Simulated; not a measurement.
# I3V2O8, LDA: a self-consistent calculation at fixed positions

Program: an electronic-structure code (development build), plane waves with its own PAW datasets. The cell is a known structure type with other elements put in, at an estimated volume. It was generated, and needn't be a real material.

## Input

Lengths are in Å, energies in eV and positions fractional. Keys for the starting density, mixing and convergence are left out.

```yaml
crystal:
  lattice:
    - [6.01956087, 0.0, 0.0]
    - [-3.00977993, 5.21309328, 0.0]
    - [-3.00977993, 1.7376981, 7.38890664]
  atoms:
    - { symbol: I, position: [0.0, 0.0, 0.0] }
    - { symbol: I, position: [0.7948, 0.2052, 0.3844] }
    - { symbol: I, position: [0.2052, 0.7948, 0.6156] }
    - { symbol: V, position: [0.5927, 0.4073, 0.7781] }
    - { symbol: V, position: [0.4073, 0.5927, 0.2219] }
    - { symbol: O, position: [0.6682, 0.3318, 0.0046] }
    - { symbol: O, position: [0.3318, 0.6682, 0.9954] }
    - { symbol: O, position: [0.723, 0.277, 0.6996] }
    - { symbol: O, position: [0.723, 0.7464, 0.6996] }
    - { symbol: O, position: [0.2536, 0.277, 0.6996] }
    - { symbol: O, position: [0.277, 0.723, 0.3004] }
    - { symbol: O, position: [0.7464, 0.723, 0.3004] }
    - { symbol: O, position: [0.277, 0.2536, 0.3004] }
kpoints:
  mp_grid: { grid: [4, 4, 3], shift: [0.0, 0.0, 0.5] }
magnetization:
  spin_polarized: false
scf:
  occupations: { method: fermi_dirac }
  lower_state_search: "off"
hamiltonian:
  pseudopotentials: { kind: paw }
  xc: lda
basis:
  ecutwfc: 420
```

## Result

- Free energy: -32218.0585 eV per cell, -2478.3122 eV per atom (its zero depends on the PAW datasets)
- Energy extrapolated to zero smearing: -32217.7686 eV per cell
- Valence electrons: 125
- k-points at the start of the run: 17
- Spin: not polarised

Electrons near each atom are the smooth valence density's integral over a sphere (radii in Å: I 1.40, V 1.40, O 0.95). The spheres may overlap, only waves up to 11 Å⁻¹ are summed, and the values aren't ionic charges.

| Atom | Electrons |
|---|---|
| I 1 | 14.62 |
| I 2 | 14.62 |
| I 3 | 14.62 |
| V 4 | 14.76 |
| V 5 | 14.76 |
| O 6 | 5.57 |
| O 7 | 5.57 |
| O 8 | 5.51 |
| O 9 | 5.51 |
| O 10 | 5.51 |
| O 11 | 5.51 |
| O 12 | 5.51 |
| O 13 | 5.51 |

Long-wave Fourier components of the smooth valence density, as its integral over the cell times exp(-iG·r), in electrons:

| h k l | d, Å | Re | Im |
|---|---|---|---|
| 0 0 1 | 7.389 | -2.58 | 0.00 |
| 0 1 0 | 5.075 | -5.89 | 0.00 |
| 1 -1 -1 | 5.075 | -5.89 | 0.00 |
| 1 0 0 | 5.075 | -5.89 | 0.00 |
| 1 -1 0 | 4.717 | 4.59 | 0.00 |
| 0 1 1 | 4.717 | 4.59 | 0.00 |
| 1 0 -1 | 4.717 | 4.59 | 0.00 |
| 0 1 -1 | 3.797 | -3.80 | 0.00 |
| 1 0 1 | 3.797 | -3.80 | 0.00 |
| 1 -1 -2 | 3.797 | -3.80 | 0.00 |
| 0 0 2 | 3.695 | -16.8 | 0.00 |
| 1 -1 1 | 3.377 | 41.9 | 0.00 |
| 0 1 2 | 3.377 | 41.9 | 0.00 |
| 1 0 -2 | 3.377 | 41.9 | 0.00 |

This state isn't known to be the ground state.
